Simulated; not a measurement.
# I6Tl2In2, r2SCANh: a self-consistent calculation at fixed positions

Program: an electronic-structure code (development build), plane waves with its own PAW datasets. The cell is a known structure type with other elements put in, then strained and with its atoms displaced. It was generated, and needn't be a real material.

## Input

Lengths are in Å, energies in eV and positions fractional. Keys for the starting density, mixing and convergence are left out.

```yaml
crystal:
  lattice:
    - [4.667687, 0.045554, -0.012269]
    - [2.260538, -7.299873, 0.03885]
    - [0.031453, 0.071667, -11.784509]
  atoms:
    - { symbol: I, position: [0.941216, 0.151486, 0.753815] }
    - { symbol: I, position: [0.081917, 0.836872, 0.24174] }
    - { symbol: Tl, position: [0.257706, 0.503446, 0.748877] }
    - { symbol: Tl, position: [0.724795, 0.499272, 0.252853] }
    - { symbol: I, position: [0.636854, 0.714889, 0.945293] }
    - { symbol: I, position: [0.354754, 0.293216, 0.445455] }
    - { symbol: I, position: [0.358313, 0.290556, 0.049479] }
    - { symbol: I, position: [0.637492, 0.714294, 0.550751] }
    - { symbol: In, position: [0.981161, 0.015702, 0.994335] }
    - { symbol: In, position: [0.994972, 0.004713, 0.499656] }
kpoints:
  mp_grid: { grid: [2, 2, 1], shift: [0, 0, 0] }
magnetization:
  spin_polarized: false
scf:
  occupations: { method: fermi_dirac, width: 0.0247 }
hamiltonian:
  pseudopotentials: { kind: paw }
  xc: r2scanh
basis:
  ecutwfc: 500
```

## Result

The hybrid ran on the mesh above. Its free energy and density were then corrected to a 4×3×2 mesh, by adding the change that an r2SCAN run showed between the two meshes.

- Free energy: -79312.8763 eV per cell, -7931.2876 eV per atom (its zero depends on the PAW datasets)
- Valence electrons: 154
- k-points at the start of the run: 4
- Spin: not polarised

Electrons near each atom are the smooth valence density's integral over a sphere (radii in Å: I 1.40, Tl 1.40, In 1.40). The spheres may overlap, only waves up to 11 Å⁻¹ are summed, and the values aren't ionic charges.

| Atom | Electrons |
|---|---|
| I 1 | 15.07 |
| I 2 | 15.06 |
| Tl 3 | 11.13 |
| Tl 4 | 11.14 |
| I 5 | 15.07 |
| I 6 | 15.08 |
| I 7 | 15.08 |
| I 8 | 15.08 |
| In 9 | 11.16 |
| In 10 | 11.18 |

Long-wave Fourier components of the smooth valence density, as its integral over the cell times exp(-iG·r), in electrons:

| h k l | d, Å | Re | Im |
|---|---|---|---|
| 0 0 1 | 11.784 | 0.94 | 0.56 |
| 0 1 0 | 7.321 | 2.33 | -0.32 |
| 0 1 -1 | 6.253 | -4.77 | -2.32 |
| 0 1 1 | 6.185 | 6.90 | 0.95 |
| 0 0 2 | 5.892 | 17.4 | 1.56 |
| 0 1 -2 | 4.618 | 12.0 | -1.64 |
| 0 1 2 | 4.563 | 15.8 | -2.05 |
| 1 0 0 | 4.472 | 7.49 | -1.03 |
| 1 1 0 | 4.421 | 12.4 | -0.49 |
| 1 0 1 | 4.193 | -5.08 | 2.22 |
| 1 0 -1 | 4.169 | 6.16 | -1.30 |
| 1 1 1 | 4.141 | 9.24 | -0.42 |
| 1 1 -1 | 4.138 | -7.60 | 1.68 |
| 0 0 3 | 3.928 | -2.05 | 1.00 |

This state isn't known to be the ground state.
